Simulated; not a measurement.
# Ti4Si8, a composed functional: a self-consistent calculation at fixed positions

Program: an electronic-structure code (development build), plane waves with its own PAW datasets. The cell is a known structure type with other elements put in, at an estimated volume. It was generated, and needn't be a real material.

## Input

Lengths are in Å, energies in eV and positions fractional. Keys for the starting density, mixing and convergence are left out.

```yaml
crystal:
  lattice:
    - [6.340095, 0.0, 0.0]
    - [0.0, 3.825765, 0.0]
    - [0.0, 0.0, 7.257718]
  atoms:
    - { symbol: Ti, position: [0.26043, 0.25, 0.39014] }
    - { symbol: Ti, position: [0.23957, 0.75, 0.89014] }
    - { symbol: Ti, position: [0.76043, 0.25, 0.10986] }
    - { symbol: Ti, position: [0.73957, 0.75, 0.60986] }
    - { symbol: Si, position: [0.138, 0.25, 0.072] }
    - { symbol: Si, position: [0.362, 0.75, 0.572] }
    - { symbol: Si, position: [0.638, 0.25, 0.428] }
    - { symbol: Si, position: [0.862, 0.75, 0.928] }
    - { symbol: Si, position: [0.029, 0.25, 0.672] }
    - { symbol: Si, position: [0.471, 0.75, 0.172] }
    - { symbol: Si, position: [0.529, 0.25, 0.828] }
    - { symbol: Si, position: [0.971, 0.75, 0.328] }
kpoints:
  mp_grid: { grid: [3, 5, 3], shift: [0.5, 0.5, 0.5] }
magnetization:
  spin_polarized: false
scf:
  occupations: { method: gaussian, width: 0.0182 }
  lower_state_search: "off"
hamiltonian:
  pseudopotentials: { kind: paw }
  xc: { exchange: pbe, correlation: lyp }
basis:
  ecutwfc: 420
```

## Result

- Free energy: -15088.8459 eV per cell, -1257.4038 eV per atom (its zero depends on the PAW datasets)
- Energy extrapolated to zero smearing: -15088.8437 eV per cell
- Valence electrons: 80
- k-points at the start of the run: 12
- Spin: not polarised

Electrons near each atom are the smooth valence density's integral over a sphere (radii in Å: Ti 1.40, Si 1.40). The spheres may overlap, only waves up to 11 Å⁻¹ are summed, and the values aren't ionic charges.

| Atom | Electrons |
|---|---|
| Ti 1 | 11.45 |
| Ti 2 | 11.45 |
| Ti 3 | 11.45 |
| Ti 4 | 11.45 |
| Si 5 | 3.74 |
| Si 6 | 3.74 |
| Si 7 | 3.74 |
| Si 8 | 3.74 |
| Si 9 | 3.34 |
| Si 10 | 3.34 |
| Si 11 | 3.34 |
| Si 12 | 3.34 |

Long-wave Fourier components of the smooth valence density, as its integral over the cell times exp(-iG·r), in electrons:

| h k l | d, Å | Re | Im |
|---|---|---|---|
| 1 0 1 | 4.775 | 3.15 | 0.00 |
| 1 0 -1 | 4.775 | 3.15 | 0.00 |
| 0 0 2 | 3.629 | 7.03 | 0.00 |
| 0 1 1 | 3.384 | -18.0 | 0.00 |
| 0 1 -1 | 3.384 | 18.0 | 0.00 |
| 2 0 0 | 3.170 | -26.7 | 0.00 |
| 1 0 2 | 3.150 | 26.1 | 0.00 |
| 1 0 -2 | 3.150 | -26.1 | 0.00 |
| 1 1 1 | 2.986 | 19.9 | 0.00 |
| 1 1 -1 | 2.986 | 19.9 | 0.00 |
| 1 -1 1 | 2.986 | -19.9 | 0.00 |
| 1 -1 -1 | 2.986 | -19.9 | 0.00 |
| 2 0 1 | 2.905 | 1.86 | 0.00 |
| 2 0 -1 | 2.905 | -1.86 | 0.00 |

This state isn't known to be the ground state.
